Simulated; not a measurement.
# Ga3Pd2Ce, PBE: a self-consistent calculation at fixed positions

Program: an electronic-structure code (development build), plane waves with its own PAW datasets. The cell is a crystal's, with a point defect. It was generated, and needn't be a real material.

## Input

Lengths are in Å, energies in eV and positions fractional. Keys for the starting density, mixing and convergence are left out.

```yaml
crystal:
  lattice:
    - [5.444555, 0.147203, 0.067653]
    - [-2.594796, 4.792365, -0.108683]
    - [0.053328, -0.068133, 4.271154]
  atoms:
    - { symbol: Ga, position: [0.340115, 0.663781, 0.988863] }
    - { symbol: Pd, position: [0.675044, 0.338385, 0.001724] }
    - { symbol: Ce, position: [0.992904, 9.8e-05, 0.006231] }
    - { symbol: Ga, position: [0.489288, 0.992448, 0.495035] }
    - { symbol: Ga, position: [0.506856, 0.509978, 0.491342] }
    - { symbol: Pd, position: [0.994326, 0.490385, 0.490501] }
kpoints:
  mp_grid: { grid: [4, 4, 4], shift: [0.0, 0.5, 0.0] }
magnetization:
  spin_polarized: false
scf:
  occupations: { method: fermi_dirac }
  lower_state_search: "off"
hamiltonian:
  pseudopotentials: { kind: paw }
  xc: pbe
basis:
  ecutwfc: 420
```

## Result

- Free energy: -31873.7742 eV per cell, -5312.2957 eV per atom (its zero depends on the PAW datasets)
- Energy extrapolated to zero smearing: -31873.6366 eV per cell
- Valence electrons: 87
- k-points at the start of the run: 32
- Spin: not polarised

Electrons near each atom are the smooth valence density's integral over a sphere (radii in Å: Ga 1.40, Pd 1.40, Ce 1.40). The spheres may overlap, only waves up to 11 Å⁻¹ are summed, and the values aren't ionic charges.

| Atom | Electrons |
|---|---|
| Ga 1 | 12.19 |
| Pd 2 | 17.43 |
| Ce 3 | 9.26 |
| Ga 4 | 12.11 |
| Ga 5 | 12.21 |
| Pd 6 | 17.32 |

Long-wave Fourier components of the smooth valence density, as its integral over the cell times exp(-iG·r), in electrons:

| h k l | d, Å | Re | Im |
|---|---|---|---|
| 0 1 0 | 4.859 | -20.8 | -3.04 |
| 1 0 0 | 4.858 | -11.8 | 4.76 |
| 1 -1 0 | 4.640 | -19.8 | -2.22 |
| 0 0 1 | 4.269 | -3.45 | -1.47 |
| 0 1 -1 | 3.260 | 6.77 | -3.23 |
| 1 0 1 | 3.218 | 1.68 | 2.64 |
| 1 -1 1 | 3.202 | 6.04 | -2.09 |
| 1 0 -1 | 3.195 | 0.23 | 3.46 |
| 0 1 1 | 3.157 | 5.10 | -2.16 |
| 1 -1 -1 | 3.084 | 6.99 | -2.15 |
| 1 1 0 | 2.851 | 12.9 | -3.98 |
| 1 -2 0 | 2.719 | 16.5 | -1.77 |
| 2 -1 0 | 2.719 | 12.1 | -0.47 |
| 0 2 0 | 2.429 | 20.2 | 2.37 |

This state isn't known to be the ground state.
